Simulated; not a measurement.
# Cl6Gd2, PBE: a self-consistent calculation at fixed positions

Program: an electronic-structure code (development build), plane waves with its own PAW datasets. The cell is a known structure type with other elements put in, at an estimated volume. It was generated, and needn't be a real material.

## Input

Lengths are in Å, energies in eV and positions fractional. Keys for the starting density, mixing and convergence are left out.

```yaml
crystal:
  lattice:
    - [3.46292, 5.997793, 0.0]
    - [3.46292, -5.997793, 0.0]
    - [2.307271, 0.0, -6.138391]
  atoms:
    - { symbol: Cl, position: [0.21, 0.21, 0.79] }
    - { symbol: Cl, position: [0.79, 0.79, 0.21] }
    - { symbol: Cl, position: [0.417, 0.083, 0.25] }
    - { symbol: Cl, position: [0.917, 0.583, 0.75] }
    - { symbol: Cl, position: [0.583, 0.917, 0.75] }
    - { symbol: Cl, position: [0.083, 0.417, 0.25] }
    - { symbol: Gd, position: [0.167, 0.833, 0.0] }
    - { symbol: Gd, position: [0.833, 0.167, 0.0] }
kpoints:
  mp_grid: { grid: [3, 3, 3], shift: [0.5, 0.5, 0.0] }
magnetization:
  spin_polarized: false
scf:
  occupations: { method: cold, width: 0.0165 }
  lower_state_search: "off"
hamiltonian:
  pseudopotentials: { kind: paw }
  xc: pbe
basis:
  ecutwfc: 420
```

## Result

- Free energy: -25143.1494 eV per cell, -3142.8937 eV per atom (its zero depends on the PAW datasets)
- Energy extrapolated to zero smearing: -25143.1489 eV per cell
- Valence electrons: 78
- k-points at the start of the run: 10
- Spin: not polarised

Electrons near each atom are the smooth valence density's integral over a sphere (radii in Å: Cl 1.28, Gd 1.40). The spheres may overlap, only waves up to 11 Å⁻¹ are summed, and the values aren't ionic charges.

| Atom | Electrons |
|---|---|
| Cl 1 | 6.26 |
| Cl 2 | 6.26 |
| Cl 3 | 6.19 |
| Cl 4 | 6.19 |
| Cl 5 | 6.19 |
| Cl 6 | 6.19 |
| Gd 7 | 15.77 |
| Gd 8 | 15.77 |

Long-wave Fourier components of the smooth valence density, as the integral over the cell of the density times exp(-iG·r), in electrons:

| h k l | d, Å | Re | Im |
|---|---|---|---|
| 0 0 1 | 6.138 | 33.3 | 0.00 |
| 1 -1 0 | 5.998 | -15.2 | 0.00 |
| 0 1 0 | 5.703 | 17.6 | 0.00 |
| 1 0 0 | 5.703 | 17.6 | 0.00 |
| 0 1 1 | 5.025 | 14.1 | 0.00 |
| 1 0 1 | 5.025 | 14.1 | 0.00 |
| 1 -1 1 | 4.290 | -10.7 | 0.00 |
| 1 -1 -1 | 4.290 | -10.7 | 0.00 |
| 0 1 -1 | 3.652 | 13.2 | 0.00 |
| 1 0 -1 | 3.652 | 13.2 | 0.00 |
| 1 -2 0 | 3.403 | -20.9 | 0.00 |
| 2 -1 0 | 3.403 | -20.9 | 0.00 |
| 1 1 1 | 3.403 | 25.0 | 0.00 |
| 1 -2 -1 | 3.241 | 1.11 | 0.00 |

A later search on this cell and these settings reached a state 5.9 meV per atom lower, so the state above isn't the ground state. Spin polarisation was switched off, and a magnetic state may lie much lower.
